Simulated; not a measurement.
# Bi3W3, a composed functional: a self-consistent calculation at fixed positions

Program: an electronic-structure code (development build), plane waves with its own PAW datasets. The cell is a known structure type with other elements put in, at an estimated volume. It was generated, and needn't be a real material.

## Input

Lengths are in Å, energies in eV and positions fractional. Keys for the starting density, mixing and convergence are left out.

```yaml
crystal:
  lattice:
    - [4.20590093, 0.0, 0.0]
    - [-2.10294996, 3.64242206, 0.0]
    - [0.0, 0.0, 9.6381004]
  atoms:
    - { symbol: Bi, position: [0.33333, 0.33333, 0.0] }
    - { symbol: Bi, position: [0.66667, 0.0, 0.66667] }
    - { symbol: Bi, position: [0.0, 0.66667, 0.33333] }
    - { symbol: W, position: [0.33333, 0.33333, 0.5] }
    - { symbol: W, position: [0.66667, 0.0, 0.16667] }
    - { symbol: W, position: [0.0, 0.66667, 0.83333] }
kpoints:
  mp_grid: { grid: [5, 5, 2], shift: [0.0, 0.0, 0.5] }
magnetization:
  spin_polarized: false
scf:
  occupations: { method: fermi_dirac }
  lower_state_search: "off"
hamiltonian:
  pseudopotentials: { kind: paw }
  xc: { exchange: { b88: 0.22, rpw86: 0.78 }, correlation: lyp }
basis:
  ecutwfc: 420
```

## Result

- Free energy: -68673.4017 eV per cell, -11445.5670 eV per atom (its zero depends on the PAW datasets)
- Energy extrapolated to zero smearing: -68673.1740 eV per cell
- Valence electrons: 87
- k-points at the start of the run: 7
- Spin: not polarised

Electrons near each atom are the smooth valence density's integral over a sphere (radii in Å: Bi 1.40, W 1.40). The spheres may overlap, only waves up to 11 Å⁻¹ are summed, and the values aren't ionic charges.

| Atom | Electrons |
|---|---|
| Bi 1 | 13.08 |
| Bi 2 | 13.08 |
| Bi 3 | 13.08 |
| W 4 | 12.24 |
| W 5 | 12.24 |
| W 6 | 12.24 |

Long-wave Fourier components of the smooth valence density, as its integral over the cell times exp(-iG·r), in electrons:

| h k l | d, Å | Re | Im |
|---|---|---|---|
| 1 0 1 | 3.407 | -0.92 | -1.60 |
| 1 -1 -1 | 3.407 | 1.85 | 0.00 |
| 0 1 -1 | 3.407 | -0.92 | -1.60 |
| 0 0 3 | 3.213 | 1.71 | 0.00 |
| 0 1 2 | 2.906 | -22.0 | -38.1 |
| 1 0 -2 | 2.906 | -22.0 | -38.1 |
| 1 -1 2 | 2.906 | 43.9 | 0.00 |
| 1 1 0 | 2.103 | -13.6 | 23.6 |
| 2 -1 0 | 2.103 | -13.6 | -23.6 |
| 1 -2 0 | 2.103 | -13.6 | 23.6 |
| 0 1 -4 | 2.010 | -12.6 | -21.8 |
| 1 0 4 | 2.010 | -12.6 | -21.8 |
| 1 -1 -4 | 2.010 | 25.1 | 0.00 |
| 2 0 -1 | 1.790 | -0.53 | 0.92 |

This state isn't known to be the ground state.
